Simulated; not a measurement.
# CdMgSb2F6, PBE: a self-consistent calculation at fixed positions

Program: an electronic-structure code (development build), plane waves with its own PAW datasets. The cell is a known structure type with other elements put in, then strained and with its atoms displaced. It was generated, and needn't be a real material.

## Input

Lengths are in Å, energies in eV and positions fractional. Keys for the starting density, mixing and convergence are left out.

```yaml
crystal:
  lattice:
    - [2.85151, 4.939052, -0.000436]
    - [-2.851445, 4.939014, 0.000172]
    - [-0.000685, -3.292854, 6.223809]
  atoms:
    - { symbol: Cd, position: [0.967769, 0.016711, 0.992352] }
    - { symbol: Mg, position: [0.492993, 0.499672, 0.502404] }
    - { symbol: Sb, position: [0.23142, 0.269188, 0.763055] }
    - { symbol: Sb, position: [0.76602, 0.740567, 0.266419] }
    - { symbol: F, position: [0.769875, 0.763365, 0.842021] }
    - { symbol: F, position: [0.342756, 0.782232, 0.840791] }
    - { symbol: F, position: [0.745302, 0.324807, 0.814422] }
    - { symbol: F, position: [0.26785, 0.217398, 0.147481] }
    - { symbol: F, position: [0.703867, 0.228157, 0.159733] }
    - { symbol: F, position: [0.215743, 0.697451, 0.158781] }
kpoints:
  mp_grid: { grid: [4, 4, 3], shift: [0.5, 0.5, 0.5] }
magnetization:
  spin_polarized: false
scf:
  occupations: { method: gaussian, width: 0.2713 }
  lower_state_search: "off"
hamiltonian:
  pseudopotentials: { kind: paw }
  xc: pbe
basis:
  ecutwfc: 420
```

## Result

- Free energy: -27993.0349 eV per cell, -2799.3035 eV per atom (its zero depends on the PAW datasets)
- Energy extrapolated to zero smearing: -27992.9479 eV per cell
- Valence electrons: 102
- k-points at the start of the run: 24
- Spin: not polarised

Electrons near each atom are the smooth valence density's integral over a sphere (radii in Å: Cd 1.40, Mg 1.40, Sb 1.40, F 0.96). The spheres may overlap, only waves up to 11 Å⁻¹ are summed, and the values aren't ionic charges.

| Atom | Electrons |
|---|---|
| Cd 1 | 19.30 |
| Mg 2 | 8.48 |
| Sb 3 | 12.54 |
| Sb 4 | 12.60 |
| F 5 | 6.69 |
| F 6 | 6.62 |
| F 7 | 6.66 |
| F 8 | 6.63 |
| F 9 | 6.73 |
| F 10 | 6.65 |

Long-wave Fourier components of the smooth valence density, as its integral over the cell times exp(-iG·r), in electrons:

| h k l | d, Å | Re | Im |
|---|---|---|---|
| 0 0 1 | 6.224 | 30.0 | 1.75 |
| 0 1 0 | 4.775 | 5.38 | -1.24 |
| 1 1 -1 | 4.775 | 2.14 | 0.84 |
| 1 0 0 | 4.774 | 6.62 | 3.96 |
| 1 0 -1 | 4.366 | 11.5 | 1.42 |
| 1 1 0 | 4.366 | 10.8 | 1.90 |
| 0 1 -1 | 4.365 | 12.5 | -1.81 |
| 0 1 1 | 3.393 | 30.9 | -3.63 |
| 1 1 -2 | 3.393 | 26.0 | 5.92 |
| 1 0 1 | 3.392 | 27.3 | 0.07 |
| 0 0 2 | 3.112 | -11.5 | 3.08 |
| 1 0 -2 | 2.979 | 16.5 | -0.66 |
| 1 1 1 | 2.979 | 18.3 | 1.32 |
| 0 1 -2 | 2.978 | 21.0 | -1.56 |

This state isn't known to be the ground state.
